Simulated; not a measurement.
# ZnEr2Te2, r2SCAN: a self-consistent calculation at fixed positions

Program: an electronic-structure code (development build), plane waves with its own PAW datasets. The cell is a known structure type with other elements put in, at an estimated volume. It was generated, and needn't be a real material.

## Input

Lengths are in Å, energies in eV and positions fractional. Keys for the starting density, mixing and convergence are left out.

```yaml
crystal:
  lattice:
    - [0.0, 4.132986, 0.0]
    - [4.132986, 0.0, 0.0]
    - [2.066493, 2.066493, -7.299647]
  atoms:
    - { symbol: Zn, position: [0.0, 0.0, 0.0] }
    - { symbol: Er, position: [0.336, 0.336, 0.328] }
    - { symbol: Er, position: [0.664, 0.664, 0.672] }
    - { symbol: Te, position: [0.1455, 0.1455, 0.709] }
    - { symbol: Te, position: [0.8545, 0.8545, 0.291] }
kpoints:
  mp_grid: { grid: [5, 5, 3], shift: [0.5, 0.5, 0.5] }
magnetization:
  spin_polarized: false
scf:
  occupations: { method: fermi_dirac }
  lower_state_search: standard
hamiltonian:
  pseudopotentials: { kind: paw }
  xc: r2scan
basis:
  ecutwfc: 500
```

## Result

- Free energy: -41510.1945 eV per cell, -8302.0389 eV per atom (its zero depends on the PAW datasets)
- Energy extrapolated to zero smearing: -41509.8198 eV per cell
- Valence electrons: 88
- k-points at the start of the run: 38 (the crystal's symmetry wasn't imposed)
- Spin: not polarised

Electrons near each atom are the smooth valence density's integral over a sphere (radii in Å: Zn 1.40, Er 1.40, Te 1.40). The spheres may overlap, only waves up to 11 Å⁻¹ are summed, and the values aren't ionic charges.

| Atom | Electrons |
|---|---|
| Zn 1 | 12.05 |
| Er 2 | 20.19 |
| Er 3 | 20.19 |
| Te 4 | 14.66 |
| Te 5 | 14.66 |

Long-wave Fourier components of the smooth valence density, as its integral over the cell times exp(-iG·r), in electrons:

| h k l | d, Å | Re | Im |
|---|---|---|---|
| 0 0 1 | 7.300 | -15.2 | 0.00 |
| 0 1 0 | 3.977 | 6.27 | 0.00 |
| 0 1 1 | 3.977 | 6.27 | 0.00 |
| 1 0 0 | 3.977 | 6.26 | 0.00 |
| 1 0 1 | 3.977 | 6.26 | 0.00 |
| 0 0 2 | 3.650 | -27.7 | 0.00 |
| 0 1 2 | 3.150 | 20.5 | 0.00 |
| 0 1 -1 | 3.150 | 20.5 | 0.00 |
| 1 0 2 | 3.150 | 20.5 | 0.00 |
| 1 0 -1 | 3.150 | 20.5 | 0.00 |
| 1 1 1 | 2.922 | 55.3 | 0.00 |
| 1 -1 0 | 2.922 | 55.3 | 0.00 |
| 1 1 0 | 2.713 | -9.28 | 0.00 |
| 1 1 2 | 2.713 | -9.28 | 0.00 |

This state isn't known to be the ground state.
